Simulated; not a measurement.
# NbAlH5, revPBE: a self-consistent calculation at fixed positions

Program: an electronic-structure code (development build), plane waves with its own PAW datasets. The cell is a known structure type with other elements put in, at an estimated volume. It was generated, and needn't be a real material.

## Input

Lengths are in Å, energies in eV and positions fractional. Keys for the starting density, mixing and convergence are left out.

```yaml
crystal:
  lattice:
    - [0.0, 0.0, 3.239174]
    - [3.322371, -2.798965, 1.619587]
    - [3.322371, 2.798965, -1.619587]
  atoms:
    - { symbol: Nb, position: [0.0, 0.0, 0.0] }
    - { symbol: Al, position: [0.0, 0.5, 0.5] }
    - { symbol: H, position: [0.0, 0.74, 0.74] }
    - { symbol: H, position: [0.0, 0.26, 0.26] }
    - { symbol: H, position: [0.5, 0.5, 0.5] }
    - { symbol: H, position: [0.71, 0.79, 0.21] }
    - { symbol: H, position: [0.29, 0.21, 0.79] }
kpoints:
  mp_grid: { grid: [6, 4, 4], shift: [0.0, 0.5, 0.5] }
magnetization:
  spin_polarized: false
scf:
  occupations: { method: fermi_dirac, width: 0.0193 }
  lower_state_search: "off"
hamiltonian:
  pseudopotentials: { kind: paw }
  xc: revpbe
total_charge: -1
basis:
  ecutwfc: 420
```

## Result

- Free energy: -5165.8827 eV per cell, -737.9832 eV per atom (its zero depends on the PAW datasets)
- Energy extrapolated to zero smearing: -5165.8801 eV per cell
- Valence electrons: 22
- k-points at the start of the run: 32
- Spin: not polarised

Electrons near each atom are the smooth valence density's integral over a sphere (radii in Å: Nb 1.40, Al 1.40, H 0.66). The spheres may overlap, only waves up to 11 Å⁻¹ are summed, and the values aren't ionic charges.

| Atom | Electrons |
|---|---|
| Nb 1 | 11.68 |
| Al 2 | 3.11 |
| H 3 | 0.83 |
| H 4 | 0.83 |
| H 5 | 0.81 |
| H 6 | 0.79 |
| H 7 | 0.79 |

Long-wave Fourier components of the smooth valence density, as its integral over the cell times exp(-iG·r), in electrons:

| h k l | d, Å | Re | Im |
|---|---|---|---|
| 0 0 1 | 4.281 | 7.40 | 0.00 |
| 0 1 0 | 4.281 | 7.40 | 0.00 |
| 0 1 1 | 3.322 | 8.91 | 0.00 |
| 1 0 -1 | 2.912 | 5.44 | 0.00 |
| 1 1 0 | 2.912 | 5.44 | 0.00 |
| 1 0 0 | 2.804 | 7.04 | 0.00 |
| 1 1 -1 | 2.804 | 7.02 | 0.00 |
| 0 1 -1 | 2.799 | 7.54 | 0.00 |
| 1 0 -2 | 2.143 | 2.26 | 0.00 |
| 1 1 1 | 2.143 | 2.26 | 0.00 |
| 1 2 0 | 2.143 | 2.26 | 0.00 |
| 1 -1 -1 | 2.143 | 2.26 | 0.00 |
| 0 0 2 | 2.141 | 2.69 | 0.00 |
| 0 2 0 | 2.141 | 2.69 | 0.00 |

This state isn't known to be the ground state.
